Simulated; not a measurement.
# F12Pr4, PBE: a self-consistent calculation at fixed positions

Program: an electronic-structure code (development build), plane waves with its own PAW datasets. The cell is a known structure type with other elements put in, at an estimated volume. It was generated, and needn't be a real material.

## Input

Lengths are in Å, energies in eV and positions fractional. Keys for the starting density, mixing and convergence are left out.

```yaml
crystal:
  lattice:
    - [6.558211, 0.0, 0.0]
    - [0.0, 7.156233, 0.0]
    - [0.0, 0.0, 4.673437]
  atoms:
    - { symbol: F, position: [0.0269, 0.25, 0.901] }
    - { symbol: F, position: [0.4731, 0.75, 0.401] }
    - { symbol: F, position: [0.5269, 0.25, 0.599] }
    - { symbol: F, position: [0.9731, 0.75, 0.099] }
    - { symbol: F, position: [0.1646, 0.0633, 0.3675] }
    - { symbol: F, position: [0.3354, 0.9367, 0.8675] }
    - { symbol: F, position: [0.6646, 0.4367, 0.1325] }
    - { symbol: F, position: [0.8354, 0.5633, 0.6325] }
    - { symbol: F, position: [0.8354, 0.9367, 0.6325] }
    - { symbol: F, position: [0.6646, 0.0633, 0.1325] }
    - { symbol: F, position: [0.3354, 0.5633, 0.8675] }
    - { symbol: F, position: [0.1646, 0.4367, 0.3675] }
    - { symbol: Pr, position: [0.36724, 0.25, 0.05376] }
    - { symbol: Pr, position: [0.13276, 0.75, 0.55376] }
    - { symbol: Pr, position: [0.86724, 0.25, 0.44624] }
    - { symbol: Pr, position: [0.63276, 0.75, 0.94624] }
kpoints:
  mp_grid: { grid: [3, 3, 4], shift: [0.5, 0.0, 0.0] }
magnetization:
  spin_polarized: false
scf:
  occupations: { method: fermi_dirac }
  lower_state_search: "off"
hamiltonian:
  pseudopotentials: { kind: paw }
  xc: pbe
total_charge: 1
basis:
  ecutwfc: 420
```

## Result

- Free energy: -37476.2710 eV per cell, -2342.2669 eV per atom (its zero depends on the PAW datasets)
- Energy extrapolated to zero smearing: -37475.3230 eV per cell
- Valence electrons: 135
- k-points at the start of the run: 12
- Spin: not polarised

Electrons near each atom are the smooth valence density's integral over a sphere (radii in Å: F 0.96, Pr 1.40). The spheres may overlap, only waves up to 11 Å⁻¹ are summed, and the values aren't ionic charges.

| Atom | Electrons |
|---|---|
| F 1 | 6.70 |
| F 2 | 6.70 |
| F 3 | 6.70 |
| F 4 | 6.70 |
| F 5 | 6.72 |
| F 6 | 6.72 |
| F 7 | 6.72 |
| F 8 | 6.72 |
| F 9 | 6.72 |
| F 10 | 6.72 |
| F 11 | 6.72 |
| F 12 | 6.72 |
| Pr 13 | 10.22 |
| Pr 14 | 10.22 |
| Pr 15 | 10.22 |
| Pr 16 | 10.22 |

Long-wave Fourier components of the smooth valence density, as its integral over the cell times exp(-iG·r), in electrons:

| h k l | d, Å | Re | Im |
|---|---|---|---|
| 0 1 1 | 3.913 | -9.64 | 0.00 |
| 0 1 -1 | 3.913 | 9.64 | 0.00 |
| 1 0 1 | 3.806 | -15.6 | 0.00 |
| 1 0 -1 | 3.806 | -15.6 | 0.00 |
| 0 2 0 | 3.578 | -17.8 | 0.00 |
| 1 1 1 | 3.360 | -10.6 | 0.00 |
| 1 1 -1 | 3.360 | -10.6 | 0.00 |
| 1 -1 1 | 3.360 | 10.6 | 0.00 |
| 1 -1 -1 | 3.360 | 10.6 | 0.00 |
| 2 0 0 | 3.279 | -2.56 | 0.00 |
| 2 1 0 | 2.981 | -0.39 | 0.00 |
| 2 -1 0 | 2.981 | 0.39 | 0.00 |
| 2 0 1 | 2.684 | -16.7 | 0.00 |
| 2 0 -1 | 2.684 | 16.7 | 0.00 |

This state isn't known to be the ground state.
